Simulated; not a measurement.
# Li2Mn2O4, PBE: a self-consistent calculation at fixed positions

Program: an electronic-structure code (development build), plane waves with its own PAW datasets. The cell is strained, with displaced atoms. It was generated, and needn't be a real material.

## Input

Lengths are in Å, energies in eV and positions fractional. Keys for the starting density, mixing and convergence are left out.

```yaml
crystal:
  lattice:
    - [2.796651, 0.050764, -0.018864]
    - [0.104244, 5.827287, 0.039662]
    - [-0.030786, 0.031521, 4.434893]
  atoms:
    - { symbol: Li, position: [0.026646, 0.484303, 0.973337] }
    - { symbol: Li, position: [0.436402, 0.762839, 0.483595] }
    - { symbol: Mn, position: [0.009597, 0.992621, 0.983356], spin: 4.5, spin_axis: [-0.51433, -0.64721, -0.56266] }
    - { symbol: Mn, position: [0.469964, 0.279762, 0.506263], spin: 4.5, spin_axis: [0.95884, -0.03978, 0.28115] }
    - { symbol: O, position: [0.964462, 0.480101, 0.492092] }
    - { symbol: O, position: [0.533058, 0.187818, 0.98848] }
    - { symbol: O, position: [0.549702, 0.769268, 0.007104] }
    - { symbol: O, position: [0.977659, 0.036807, 0.499712] }
kpoints:
  mp_grid: { grid: [6, 3, 4], shift: [0.5, 0.0, 0.0] }
magnetization:
  noncollinear: true
  spin_orbit: false
scf:
  occupations: { method: fermi_dirac }
hamiltonian:
  pseudopotentials: { kind: paw }
  xc: pbe
basis:
  ecutwfc: 420
```

## Result

- Free energy: -10480.6001 eV per cell, -1310.0750 eV per atom (its zero depends on the PAW datasets)
- Energy extrapolated to zero smearing: -10480.5772 eV per cell
- Valence electrons: 60
- k-points at the start of the run: 36
- Spin: spinor wavefunctions
- Total spin moment of the cell: about (0.1, 0.0, 0.0) μB

Electrons near each atom are the smooth valence density's integral over a sphere (radii in Å: Li 1.40, Mn 1.40, O 0.95). The spheres may overlap, only waves up to 11 Å⁻¹ are summed, and the values aren't ionic charges. The spin moments are the program's own, under a smooth weight round each atom that overlaps its neighbours', so an atom can show some of a neighbour's spin and they needn't add up to the total.

| Atom | Electrons | Spin moment (x, y, z), μB |
|---|---|---|
| Li 1 | 3.10 | 0.01, 0.01, 0.01 |
| Li 2 | 3.22 | -0.01, 0.00, 0.00 |
| Mn 3 | 15.86 | -2.55, -1.06, -1.46 |
| Mn 4 | 15.48 | 2.58, 1.06, 1.48 |
| O 5 | 5.79 | 0.47, 0.20, 0.27 |
| O 6 | 5.85 | -0.33, -0.14, -0.19 |
| O 7 | 5.73 | -0.34, -0.14, -0.20 |
| O 8 | 5.72 | 0.09, 0.03, 0.05 |

Long-wave Fourier components of the smooth valence density, as its integral over the cell times exp(-iG·r), in electrons:

| h k l | d, Å | Re | Im |
|---|---|---|---|
| 0 1 0 | 5.824 | 11.2 | -11.7 |
| 0 0 1 | 4.434 | -0.11 | 1.77 |
| 0 1 1 | 3.553 | 14.8 | 12.5 |
| 0 1 -1 | 3.504 | 12.4 | 10.3 |
| 0 2 0 | 2.912 | 1.41 | 2.36 |
| 1 0 0 | 2.795 | 0.38 | 0.34 |
| 1 1 0 | 2.556 | 5.87 | 6.21 |
| 1 -1 0 | 2.485 | 8.26 | -5.88 |
| 0 2 1 | 2.450 | 6.93 | -2.62 |
| 0 2 -1 | 2.418 | 6.85 | -4.25 |
| 1 0 -1 | 2.380 | 5.78 | 1.37 |
| 1 0 1 | 2.350 | 6.04 | 2.78 |
| 1 1 -1 | 2.221 | 4.89 | -5.77 |
| 0 0 2 | 2.217 | 33.0 | 2.46 |

This state isn't known to be the ground state.
